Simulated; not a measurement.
# NbPd3, a composed functional: a self-consistent calculation at fixed positions

Program: an electronic-structure code (development build), plane waves with its own PAW datasets. The cell matches entry 1538101 of the Crystallography Open Database, at 1.010 times its volume per atom.

## Input

Lengths are in Å, energies in eV and positions fractional. Keys for the starting density, mixing and convergence are left out.

```yaml
crystal:
  lattice:
    - [-1.95396661, 1.95396661, 3.96963743]
    - [1.95396661, -1.95396661, 3.96963743]
    - [1.95396661, 1.95396661, -3.96963743]
  atoms:
    - { symbol: Nb, position: [0.0, 0.0, 0.0] }
    - { symbol: Pd, position: [0.75, 0.25, 0.5] }
    - { symbol: Pd, position: [0.25, 0.75, 0.5] }
    - { symbol: Pd, position: [0.5, 0.5, 0.0] }
kpoints:
  mp_grid: { grid: [5, 5, 6], shift: [0.0, 0.0, 0.5] }
magnetization:
  spin_polarized: false
scf:
  occupations: { method: fermi_dirac, width: 0.0701 }
  lower_state_search: "off"
hamiltonian:
  pseudopotentials: { kind: paw }
  xc: { exchange: rpbe, correlation: lyp }
basis:
  ecutwfc: 420
```

## Result

- Free energy: -25491.2665 eV per cell, -6372.8166 eV per atom (its zero depends on the PAW datasets)
- Energy extrapolated to zero smearing: -25491.2475 eV per cell
- Valence electrons: 67
- k-points at the start of the run: 45
- Spin: not polarised

Electrons near each atom are the smooth valence density's integral over a sphere (radii in Å: Nb 1.40, Pd 1.40). The spheres may overlap, only waves up to 11 Å⁻¹ are summed, and the values aren't ionic charges.

| Atom | Electrons |
|---|---|
| Nb 1 | 11.31 |
| Pd 2 | 17.53 |
| Pd 3 | 17.53 |
| Pd 4 | 17.54 |

Long-wave Fourier components of the smooth valence density, as its integral over the cell times exp(-iG·r), in electrons:

| h k l | d, Å | Re | Im |
|---|---|---|---|
| 1 1 -1 | 3.970 | -5.24 | 0.00 |
| 0 1 0 | 3.506 | -5.14 | 0.00 |
| 0 1 -1 | 3.506 | -5.14 | 0.00 |
| 1 0 0 | 3.506 | -5.14 | 0.00 |
| 1 0 -1 | 3.506 | -5.14 | 0.00 |
| 0 0 1 | 2.763 | -4.75 | 0.00 |
| 1 -1 0 | 2.763 | -4.75 | 0.00 |
| 0 2 -1 | 2.268 | 31.0 | 0.00 |
| 1 1 0 | 2.268 | 31.0 | 0.00 |
| 1 1 -2 | 2.268 | 31.0 | 0.00 |
| 2 0 -1 | 2.268 | 31.0 | 0.00 |
| 1 2 -2 | 2.191 | -4.07 | 0.00 |
| 1 2 -1 | 2.191 | -4.07 | 0.00 |
| 2 1 -2 | 2.191 | -4.07 | 0.00 |

This state isn't known to be the ground state.
